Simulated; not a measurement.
# Co4Sc4I4S4, r2SCAN: a self-consistent calculation at fixed positions

Program: an electronic-structure code (development build), plane waves with its own PAW datasets. The cell is a known structure type with other elements put in, at an estimated volume. It was generated, and needn't be a real material.

## Input

Lengths are in Å, energies in eV and positions fractional. Keys for the starting density, mixing and convergence are left out.

```yaml
crystal:
  lattice:
    - [9.707108, 0.0, 0.0]
    - [0.0, 4.44118, 0.0]
    - [0.0, 0.0, 9.411074]
  atoms:
    - { symbol: Co, position: [0.0685, 0.0, 0.2062] }
    - { symbol: Co, position: [0.4315, 0.0, 0.2062] }
    - { symbol: Co, position: [0.5685, 0.0, 0.7938] }
    - { symbol: Co, position: [0.9315, 0.0, 0.7938] }
    - { symbol: Sc, position: [0.0, 0.5, 0.5] }
    - { symbol: Sc, position: [0.5, 0.5, 0.5] }
    - { symbol: I, position: [0.25, 0.0, 0.47294] }
    - { symbol: I, position: [0.75, 0.0, 0.52706] }
    - { symbol: I, position: [0.25, 0.0, 0.99202] }
    - { symbol: I, position: [0.75, 0.0, 0.00798] }
    - { symbol: Sc, position: [0.25, 0.5, 0.75868] }
    - { symbol: Sc, position: [0.75, 0.5, 0.24132] }
    - { symbol: S, position: [0.0168, 0.5, 0.7406] }
    - { symbol: S, position: [0.4832, 0.5, 0.7406] }
    - { symbol: S, position: [0.5168, 0.5, 0.2594] }
    - { symbol: S, position: [0.9832, 0.5, 0.2594] }
kpoints:
  mp_grid: { grid: [2, 4, 2], shift: [0.0, 0.0, 0.5] }
magnetization:
  spin_polarized: false
scf:
  occupations: { method: fermi_dirac, width: 0.0257 }
  lower_state_search: "off"
hamiltonian:
  pseudopotentials: { kind: paw }
  xc: r2scan
basis:
  ecutwfc: 500
```

## Result

- Free energy: -62826.6395 eV per cell, -3926.6650 eV per atom (its zero depends on the PAW datasets)
- Energy extrapolated to zero smearing: -62826.6118 eV per cell
- Valence electrons: 204
- k-points at the start of the run: 6
- Spin: not polarised

Electrons near each atom are the smooth valence density's integral over a sphere (radii in Å: Co 1.39, Sc 1.40, I 1.40, S 1.32). The spheres may overlap, only waves up to 11 Å⁻¹ are summed, and the values aren't ionic charges.

| Atom | Electrons |
|---|---|
| Co 1 | 16.24 |
| Co 2 | 16.24 |
| Co 3 | 16.24 |
| Co 4 | 16.24 |
| Sc 5 | 9.75 |
| Sc 6 | 9.75 |
| I 7 | 15.09 |
| I 8 | 15.09 |
| I 9 | 15.11 |
| I 10 | 15.11 |
| Sc 11 | 9.72 |
| Sc 12 | 9.72 |
| S 13 | 5.64 |
| S 14 | 5.64 |
| S 15 | 5.64 |
| S 16 | 5.64 |

Long-wave Fourier components of the smooth valence density, as its integral over the cell times exp(-iG·r), in electrons:

| h k l | d, Å | Re | Im |
|---|---|---|---|
| 0 0 1 | 9.411 | -2.12 | 0.00 |
| 1 0 1 | 6.757 | -8.00 | 0.00 |
| 1 0 -1 | 6.757 | 8.00 | 0.00 |
| 2 0 0 | 4.854 | 2.41 | 0.00 |
| 0 0 2 | 4.705 | -16.1 | 0.00 |
| 0 1 0 | 4.441 | 61.3 | 0.00 |
| 2 0 1 | 4.314 | -7.90 | 0.00 |
| 2 0 -1 | 4.314 | -7.90 | 0.00 |
| 1 0 2 | 4.234 | -0.17 | 0.00 |
| 1 0 -2 | 4.234 | 0.17 | 0.00 |
| 0 1 1 | 4.016 | 31.3 | 0.00 |
| 0 1 -1 | 4.016 | 31.3 | 0.00 |
| 1 1 1 | 3.711 | -41.2 | 0.00 |
| 1 1 -1 | 3.711 | 41.2 | 0.00 |

This state isn't known to be the ground state.
